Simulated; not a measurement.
# C4K4, PBE: a self-consistent calculation at fixed positions

Program: an electronic-structure code (development build), plane waves with its own PAW datasets. The cell is strained, with displaced atoms. It was generated, and needn't be a real material.

## Input

Lengths are in Å, energies in eV and positions fractional. Keys for the starting density, mixing and convergence are left out.

```yaml
crystal:
  lattice:
    - [4.153176, 6.486478, -0.067658]
    - [4.047865, -2.095288, -0.015567]
    - [2.856954, 2.228589, -8.148439]
  atoms:
    - { symbol: C, position: [0.189461, 0.551906, 0.716738] }
    - { symbol: C, position: [0.812083, 0.023324, 0.726981] }
    - { symbol: C, position: [0.247464, 0.978431, 0.225979] }
    - { symbol: C, position: [0.762541, 0.518154, 0.207301] }
    - { symbol: K, position: [0.035217, 0.949297, 0.034213] }
    - { symbol: K, position: [0.508654, 0.519838, 0.951998] }
    - { symbol: K, position: [0.026637, 0.47756, 0.493339] }
    - { symbol: K, position: [0.49436, 0.117917, 0.47968] }
kpoints:
  mp_grid: { grid: [3, 4, 3], shift: [0.0, 0.5, 0.5] }
magnetization:
  spin_polarized: false
scf:
  occupations: { method: gaussian, width: 0.0348 }
  lower_state_search: "off"
hamiltonian:
  pseudopotentials: { kind: paw }
  xc: pbe
total_charge: 2
basis:
  ecutwfc: 420
```

## Result

- Free energy: -7133.2044 eV per cell, -891.6506 eV per atom (its zero depends on the PAW datasets)
- Energy extrapolated to zero smearing: -7133.1978 eV per cell
- Valence electrons: 50
- k-points at the start of the run: 18
- Spin: not polarised

Electrons near each atom are the smooth valence density's integral over a sphere (radii in Å: C 1.06, K 1.40). The spheres may overlap, only waves up to 11 Å⁻¹ are summed, and the values aren't ionic charges.

| Atom | Electrons |
|---|---|
| C 1 | 2.91 |
| C 2 | 2.90 |
| C 3 | 2.93 |
| C 4 | 2.92 |
| K 5 | 7.80 |
| K 6 | 7.76 |
| K 7 | 7.81 |
| K 8 | 7.77 |

Long-wave Fourier components of the smooth valence density, as its integral over the cell times exp(-iG·r), in electrons:

| h k l | d, Å | Re | Im |
|---|---|---|---|
| 0 0 1 | 8.115 | -0.21 | -0.66 |
| 1 0 0 | 7.086 | 2.92 | -2.90 |
| 1 0 1 | 6.774 | -1.07 | 0.17 |
| 1 0 -1 | 4.545 | 0.31 | 1.55 |
| 0 1 0 | 4.488 | -1.81 | -1.18 |
| 1 0 2 | 4.302 | -2.20 | -10.4 |
| 0 1 1 | 4.202 | 1.18 | 4.46 |
| 0 0 2 | 4.058 | 12.6 | -1.26 |
| 1 1 1 | 4.030 | 12.9 | -4.00 |
| 1 1 0 | 3.838 | 2.48 | 3.30 |
| 2 0 1 | 3.829 | -1.19 | -0.27 |
| 1 -1 0 | 3.747 | -0.21 | -5.80 |
| 0 1 -1 | 3.700 | 1.40 | 10.5 |
| 2 0 0 | 3.543 | 13.5 | -4.27 |

This state isn't known to be the ground state.
